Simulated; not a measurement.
# Ru2PdRhAs2, a composed functional: a self-consistent calculation at fixed positions

Program: an electronic-structure code (development build), plane waves with its own PAW datasets. The cell is a crystal's, with a point defect. It was generated, and needn't be a real material.

## Input

Lengths are in Å, energies in eV and positions fractional. Keys for the starting density, mixing and convergence are left out.

```yaml
crystal:
  lattice:
    - [3.554882, -0.015965, 0.007679]
    - [-0.015965, 3.647906, 0.012856]
    - [0.01332, 0.0223, 6.70293]
  atoms:
    - { symbol: Ru, position: [0.75568, 0.250532, 0.991917], spin: 2.0 }
    - { symbol: Ru, position: [0.249564, 0.758205, 0.003243], spin: 2.0 }
    - { symbol: Pd, position: [0.245749, 0.242123, 0.357997], spin: 1.0 }
    - { symbol: Rh, position: [0.744696, 0.771201, 0.625885], spin: 1.0 }
    - { symbol: As, position: [0.254863, 0.255069, 0.755555], spin: 0.0 }
    - { symbol: As, position: [0.749441, 0.770908, 0.243599], spin: 0.0 }
kpoints:
  mp_grid: { grid: [5, 5, 3], shift: [0, 0, 0] }
magnetization:
  spin_polarized: true
scf:
  occupations: { method: fermi_dirac, width: 0.0675 }
hamiltonian:
  pseudopotentials: { kind: paw }
  xc:
    exchange: pbe
    correlation: pbe
    exx: { coeff: 0.212, omega: 0.271 }
basis:
  ecutwfc: 420
```

## Result

- Free energy: -34854.3032 eV per cell, -5809.0505 eV per atom (its zero depends on the PAW datasets)
- Energy extrapolated to zero smearing: -34854.2804 eV per cell
- Valence electrons: 97
- k-points at the start of the run: 38
- Spin: collinear
- Total spin moment of the cell: about 1.2 μB

Electrons near each atom are the smooth valence density's integral over a sphere (radii in Å: Ru 1.40, Pd 1.40, Rh 1.40, As 1.40). The spheres may overlap, only waves up to 11 Å⁻¹ are summed, and the values aren't ionic charges. The spin moments are the program's own, from other spheres that don't overlap.

| Atom | Electrons | Spin moment, μB |
|---|---|---|
| Ru 1 | 15.79 | 0.55 |
| Ru 2 | 15.78 | 0.56 |
| Pd 3 | 17.38 | -0.01 |
| Rh 4 | 16.21 | 0.10 |
| As 5 | 14.65 | -0.02 |
| As 6 | 14.67 | -0.03 |

Long-wave Fourier components of the smooth valence density, as its integral over the cell times exp(-iG·r), in electrons:

| h k l | d, Å | Re | Im |
|---|---|---|---|
| 0 0 1 | 6.703 | 8.58 | -1.37 |
| 0 1 0 | 3.648 | 3.98 | -1.15 |
| 1 0 0 | 3.555 | -0.01 | -0.96 |
| 0 0 2 | 3.351 | -2.96 | 1.20 |
| 0 1 1 | 3.213 | 3.06 | -1.28 |
| 0 1 -1 | 3.195 | -4.86 | 0.95 |
| 1 0 1 | 3.146 | 2.94 | -1.01 |
| 1 0 -1 | 3.135 | -2.07 | 0.56 |
| 1 -1 0 | 2.557 | 20.6 | 2.34 |
| 1 1 0 | 2.535 | -20.5 | 1.11 |
| 0 1 2 | 2.476 | 20.3 | 1.24 |
| 0 1 -2 | 2.459 | -21.3 | 2.91 |
| 1 0 2 | 2.444 | 19.0 | 2.49 |
| 1 0 -2 | 2.433 | -17.8 | 1.36 |

This state isn't known to be the ground state.
